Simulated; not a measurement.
# Ag2Se4In2, a composed functional: a self-consistent calculation at fixed positions

Program: an electronic-structure code (development build), plane waves with its own PAW datasets. The cell is strained, with displaced atoms. It was generated, and needn't be a real material.

## Input

Lengths are in Å, energies in eV and positions fractional. Keys for the starting density, mixing and convergence are left out.

```yaml
crystal:
  lattice:
    - [0.047167, 5.967359, -0.16001]
    - [6.007621, 0.047167, 0.048996]
    - [2.980388, 3.160774, -5.942054]
  atoms:
    - { symbol: Ag, position: [0.989476, 0.999499, 0.998912] }
    - { symbol: Ag, position: [0.73395, 0.234397, 0.514717] }
    - { symbol: Se, position: [0.343223, 0.376991, 0.77085] }
    - { symbol: Se, position: [0.603423, 0.114559, 0.265759] }
    - { symbol: Se, position: [0.862174, 0.85041, 0.76984] }
    - { symbol: Se, position: [0.129353, 0.643216, 0.241605] }
    - { symbol: In, position: [0.470846, 0.480321, 0.023904] }
    - { symbol: In, position: [0.265252, 0.776792, 0.47925] }
kpoints:
  mp_grid: { grid: [2, 2, 2], shift: [0, 0, 0] }
magnetization:
  spin_polarized: false
scf:
  occupations: { method: fermi_dirac }
hamiltonian:
  pseudopotentials: { kind: paw }
  xc:
    exchange: pbe
    correlation: pbe
    exx: { coeff: 0.361, omega: 0.152 }
basis:
  ecutwfc: 420
```

## Result

The hybrid ran on the mesh above. Its free energy and density were then corrected to a 4×4×3 mesh, by adding the change that a PBE run showed between the two meshes.

- Free energy: -48286.4085 eV per cell, -6035.8011 eV per atom (its zero depends on the PAW datasets)
- Valence electrons: 128
- k-points at the start of the run: 8
- Spin: not polarised

Electrons near each atom are the smooth valence density's integral over a sphere (radii in Å: Ag 1.40, Se 1.40, In 1.40). The spheres may overlap, only waves up to 11 Å⁻¹ are summed, and the values aren't ionic charges.

| Atom | Electrons |
|---|---|
| Ag 1 | 18.22 |
| Ag 2 | 18.07 |
| Se 3 | 15.16 |
| Se 4 | 15.31 |
| Se 5 | 15.16 |
| Se 6 | 15.20 |
| In 7 | 11.54 |
| In 8 | 11.59 |

Long-wave Fourier components of the smooth valence density, as the integral over the cell of the density times exp(-iG·r), in electrons:

| h k l | d, Å | Re | Im |
|---|---|---|---|
| 0 0 1 | 5.880 | 3.04 | -1.40 |
| 1 0 1 | 5.434 | 6.73 | -3.94 |
| 0 1 0 | 5.386 | 9.50 | -4.03 |
| 0 1 1 | 5.313 | 3.98 | 4.57 |
| 1 0 0 | 5.206 | 3.30 | 2.46 |
| 1 1 1 | 4.266 | -0.03 | 0.29 |
| 1 -1 0 | 4.197 | -0.31 | 0.53 |
| 1 -1 1 | 3.498 | 44.6 | 48.1 |
| 1 1 2 | 3.497 | 43.3 | -46.4 |
| 1 1 0 | 3.411 | 37.5 | 50.3 |
| 1 0 2 | 3.358 | 6.13 | 7.43 |
| 1 -1 -1 | 3.339 | 50.1 | -42.4 |
| 0 1 -1 | 3.308 | -0.85 | 7.64 |
| 0 1 2 | 3.258 | 5.91 | -4.59 |

This state isn't known to be the ground state.
